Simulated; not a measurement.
# O6Cs2Nb, revPBE: a self-consistent calculation at fixed positions

Program: an electronic-structure code (development build), plane waves with its own PAW datasets. The cell is a known structure type with other elements put in, at an estimated volume. It was generated, and needn't be a real material.

## Input

Lengths are in Å, energies in eV and positions fractional. Keys for the starting density, mixing and convergence are left out.

```yaml
crystal:
  lattice:
    - [0.0, 4.45199518, 0.0]
    - [4.45199518, 0.0, 0.0]
    - [2.22599759, 2.22599759, -8.70474455]
  atoms:
    - { symbol: O, position: [0.31, 0.31, 0.88] }
    - { symbol: O, position: [0.69, 0.19, 0.12] }
    - { symbol: O, position: [0.81, 0.81, 0.88] }
    - { symbol: O, position: [0.19, 0.69, 0.12] }
    - { symbol: O, position: [0.75, 0.25, 0.5] }
    - { symbol: O, position: [0.25, 0.75, 0.5] }
    - { symbol: Cs, position: [0.174, 0.174, 0.652] }
    - { symbol: Cs, position: [0.826, 0.826, 0.348] }
    - { symbol: Nb, position: [0.5, 0.5, 0.0] }
kpoints:
  mp_grid: { grid: [4, 4, 2], shift: [0.0, 0.0, 0.0] }
magnetization:
  spin_polarized: false
scf:
  occupations: { method: fermi_dirac }
  lower_state_search: "off"
hamiltonian:
  pseudopotentials: { kind: paw }
  xc: revpbe
basis:
  ecutwfc: 420
```

## Result

- Free energy: -19315.1911 eV per cell, -2146.1323 eV per atom (its zero depends on the PAW datasets)
- Energy extrapolated to zero smearing: -19314.9432 eV per cell
- Valence electrons: 67
- k-points at the start of the run: 14
- Spin: not polarised

Electrons near each atom are the smooth valence density's integral over a sphere (radii in Å: O 0.95, Cs 1.40, Nb 1.40). The spheres may overlap, only waves up to 11 Å⁻¹ are summed, and the values aren't ionic charges.

| Atom | Electrons |
|---|---|
| O 1 | 5.56 |
| O 2 | 5.56 |
| O 3 | 5.56 |
| O 4 | 5.56 |
| O 5 | 5.36 |
| O 6 | 5.36 |
| Cs 7 | 6.69 |
| Cs 8 | 6.69 |
| Nb 9 | 12.21 |

Long-wave Fourier components of the smooth valence density, as its integral over the cell times exp(-iG·r), in electrons:

| h k l | d, Å | Re | Im |
|---|---|---|---|
| 0 0 1 | 8.705 | 8.20 | 0.00 |
| 0 0 2 | 4.352 | 17.5 | 0.00 |
| 0 1 0 | 4.313 | -4.23 | 0.00 |
| 0 1 1 | 4.313 | -4.23 | 0.00 |
| 1 0 0 | 4.313 | -4.23 | 0.00 |
| 1 0 1 | 4.313 | -4.23 | 0.00 |
| 0 1 2 | 3.532 | -15.6 | 0.00 |
| 0 1 -1 | 3.532 | -15.6 | 0.00 |
| 1 0 2 | 3.532 | -15.6 | 0.00 |
| 1 0 -1 | 3.532 | -15.6 | 0.00 |
| 1 1 1 | 3.148 | 4.39 | 0.00 |
| 1 -1 0 | 3.148 | 4.39 | 0.00 |
| 1 1 0 | 2.960 | 12.0 | 12.1 |
| 1 1 2 | 2.960 | 12.0 | -12.1 |

This state isn't known to be the ground state.
